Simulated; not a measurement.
# Mn2O4, r2SCAN: a self-consistent calculation at fixed positions

Program: an electronic-structure code (development build), plane waves with its own PAW datasets. The cell is a known structure type with other elements put in, at an estimated volume. It was generated, and needn't be a real material.

## Input

Lengths are in Å, energies in eV and positions fractional. Keys for the starting density, mixing and convergence are left out.

```yaml
crystal:
  lattice:
    - [4.42044135, 0.0, 0.0]
    - [0.0, 4.42044135, 0.0]
    - [0.0, 0.0, 2.90578454]
  atoms:
    - { symbol: Mn, position: [0.0, 0.0, 0.0], spin: 3.0 }
    - { symbol: Mn, position: [0.5, 0.5, 0.5], spin: -3.0 }
    - { symbol: O, position: [0.304, 0.304, 0.0] }
    - { symbol: O, position: [0.696, 0.696, 0.0] }
    - { symbol: O, position: [0.804, 0.196, 0.5] }
    - { symbol: O, position: [0.196, 0.804, 0.5] }
kpoints:
  mp_grid: { grid: [4, 4, 6], shift: [0.5, 0.5, 0.5] }
magnetization:
  spin_polarized: true
scf:
  occupations: { method: fermi_dirac, width: 0.0202 }
hamiltonian:
  pseudopotentials: { kind: paw }
  xc: r2scan
basis:
  ecutwfc: 500
```

## Result

- Free energy: -10083.9226 eV per cell, -1680.6538 eV per atom (its zero depends on the PAW datasets)
- Energy extrapolated to zero smearing: -10083.9226 eV per cell
- Valence electrons: 54
- k-points at the start of the run: 18
- Spin: collinear
- Total spin moment of the cell: about 0.0 μB

Electrons near each atom are the smooth valence density's integral over a sphere (radii in Å: Mn 1.40, O 0.95). The spheres may overlap, only waves up to 11 Å⁻¹ are summed, and the values aren't ionic charges. The spin moments are the program's own, from other spheres that don't overlap.

| Atom | Electrons | Spin moment, μB |
|---|---|---|
| Mn 1 | 15.71 | 2.44 |
| Mn 2 | 15.71 | -2.44 |
| O 3 | 5.76 | -0.04 |
| O 4 | 5.76 | -0.04 |
| O 5 | 5.76 | 0.04 |
| O 6 | 5.76 | 0.04 |

Long-wave Fourier components of the smooth valence density, as its integral over the cell times exp(-iG·r), in electrons:

| h k l | d, Å | Re | Im |
|---|---|---|---|
| 1 1 0 | 3.126 | 22.6 | 0.00 |
| 1 -1 0 | 3.126 | 22.6 | 0.00 |
| 0 1 1 | 2.428 | 12.6 | 0.00 |
| 0 1 -1 | 2.428 | 12.6 | 0.00 |
| 1 0 1 | 2.428 | 12.6 | 0.00 |
| 1 0 -1 | 2.428 | 12.6 | 0.00 |
| 0 2 0 | 2.210 | 5.73 | 0.00 |
| 2 0 0 | 2.210 | 5.73 | 0.00 |
| 1 1 1 | 2.128 | -11.7 | 0.00 |
| 1 1 -1 | 2.128 | -11.7 | 0.00 |
| 1 -1 1 | 2.128 | 11.7 | 0.00 |
| 1 -1 -1 | 2.128 | 11.7 | 0.00 |
| 1 2 0 | 1.977 | 7.08 | 0.00 |
| 1 -2 0 | 1.977 | -7.08 | 0.00 |

This state isn't known to be the ground state.
